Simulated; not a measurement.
# Sr8Zn8As12, a composed functional: a self-consistent calculation at fixed positions

Program: an electronic-structure code (development build), plane waves with its own PAW datasets. The cell is a slab in vacuum. It was generated, and needn't be a real material.

## Input

Lengths are in Å, energies in eV and positions fractional. Keys for the starting density, mixing and convergence are left out.

```yaml
crystal:
  lattice:
    - [4.339976, 0.0, 0.0]
    - [-2.027675, 8.081955, 0.0]
    - [0.0, 0.0, 34.98949959]
  atoms:
    - { symbol: Sr, position: [0.299233, 0.86788, 0.27318168] }
    - { symbol: Sr, position: [0.862796, 0.838955, 0.53952742] }
    - { symbol: Sr, position: [0.892696, 0.103415, 0.3667841] }
    - { symbol: Sr, position: [0.413152, 0.09277, 0.63857188] }
    - { symbol: Sr, position: [0.737018, 0.702767, 0.43865159] }
    - { symbol: Sr, position: [0.25732, 0.638979, 0.71125466] }
    - { symbol: Sr, position: [0.034957, 0.228992, 0.46845031] }
    - { symbol: Sr, position: [0.420367, 0.214188, 0.73153642] }
    - { symbol: Zn, position: [0.302924, 0.730653, 0.37567827] }
    - { symbol: Zn, position: [0.72053, 0.710389, 0.63814687] }
    - { symbol: Zn, position: [0.993098, 0.209319, 0.27236866] }
    - { symbol: Zn, position: [0.489495, 0.218535, 0.54115951] }
    - { symbol: Zn, position: [0.641797, 0.460087, 0.37070276] }
    - { symbol: Zn, position: [0.149298, 0.468024, 0.62571678] }
    - { symbol: Zn, position: [0.710187, 0.516255, 0.2847059] }
    - { symbol: Zn, position: [0.136894, 0.477285, 0.54243226] }
    - { symbol: As, position: [0.37171, 0.002413, 0.42273916] }
    - { symbol: As, position: [0.88369, 0.97297, 0.69222678] }
    - { symbol: As, position: [0.347357, 0.92539, 0.48578269] }
    - { symbol: As, position: [0.817323, 0.862366, 0.75706998] }
    - { symbol: As, position: [0.185694, 0.513746, 0.24293003] }
    - { symbol: As, position: [0.6344, 0.44916, 0.51002463] }
    - { symbol: As, position: [0.156244, 0.485283, 0.40308774] }
    - { symbol: As, position: [0.576575, 0.389649, 0.66157805] }
    - { symbol: As, position: [0.582791, 0.241833, 0.30400328] }
    - { symbol: As, position: [0.985902, 0.214712, 0.57829278] }
    - { symbol: As, position: [0.770192, 0.718811, 0.3345818] }
    - { symbol: As, position: [0.25207, 0.70117, 0.59770188] }
kpoints:
  mp_grid: { grid: [4, 3, 1], shift: [0.5, 0.0, 0.0] }
magnetization:
  spin_polarized: false
scf:
  occupations: { method: gaussian, width: 0.0197 }
  lower_state_search: "off"
hamiltonian:
  pseudopotentials: { kind: paw }
  xc: { exchange: r2scan, correlation: pbesol }
efield:
  axis: 3
  dipole_correction: true
  amplitude: 0.18
basis:
  ecutwfc: 500
```

## Result

- Free energy: -113599.3005 eV per cell, -4057.1179 eV per atom (its zero depends on the PAW datasets)
- Energy extrapolated to zero smearing: -113599.2999 eV per cell
- Valence electrons: 356
- k-points at the start of the run: 6
- Spin: not polarised

Electrons near each atom are the smooth valence density's integral over a sphere (radii in Å: Sr 1.40, Zn 1.40, As 1.40). The spheres may overlap, only waves up to 11 Å⁻¹ are summed, and the values aren't ionic charges.

| Atom | Electrons |
|---|---|
| Sr 1 | 7.98 |
| Sr 2 | 8.07 |
| Sr 3 | 8.04 |
| Sr 4 | 8.20 |
| Sr 5 | 8.09 |
| Sr 6 | 8.00 |
| Sr 7 | 8.05 |
| Sr 8 | 8.03 |
| Zn 9 | 11.51 |
| Zn 10 | 11.15 |
| Zn 11 | 11.33 |
| Zn 12 | 11.51 |
| Zn 13 | 11.33 |
| Zn 14 | 11.58 |
| Zn 15 | 11.44 |
| Zn 16 | 11.37 |
| As 17 | 14.33 |
| As 18 | 14.17 |
| As 19 | 14.35 |
| As 20 | 13.95 |
| As 21 | 14.00 |
| As 22 | 14.48 |
| As 23 | 14.48 |
| As 24 | 14.37 |
| As 25 | 14.38 |
| As 26 | 14.30 |
| As 27 | 14.30 |
| As 28 | 14.46 |

Long-wave Fourier components of the smooth valence density, as its integral over the cell times exp(-iG·r), in electrons:

| h k l | d, Å | Re | Im |
|---|---|---|---|
| 0 0 1 | 34.989 | -212 | -10.8 |
| 0 0 2 | 17.495 | -19.6 | -1.79 |
| 0 0 3 | 11.663 | 68.0 | 20.0 |
| 0 0 4 | 8.747 | 9.04 | -15.1 |
| 0 1 0 | 8.082 | -29.8 | 1.60 |
| 0 1 1 | 7.875 | 12.2 | 28.7 |
| 0 1 -1 | 7.875 | 25.4 | -22.1 |
| 0 1 2 | 7.337 | -10.2 | -1.70 |
| 0 1 -2 | 7.337 | 14.8 | -15.0 |
| 0 0 5 | 6.998 | -20.7 | -2.65 |
| 0 1 3 | 6.643 | 13.0 | -30.0 |
| 0 1 -3 | 6.643 | -45.6 | 47.9 |
| 0 1 4 | 5.936 | 5.72 | 0.69 |
| 0 1 -4 | 5.936 | 35.6 | -33.9 |

This state isn't known to be the ground state.
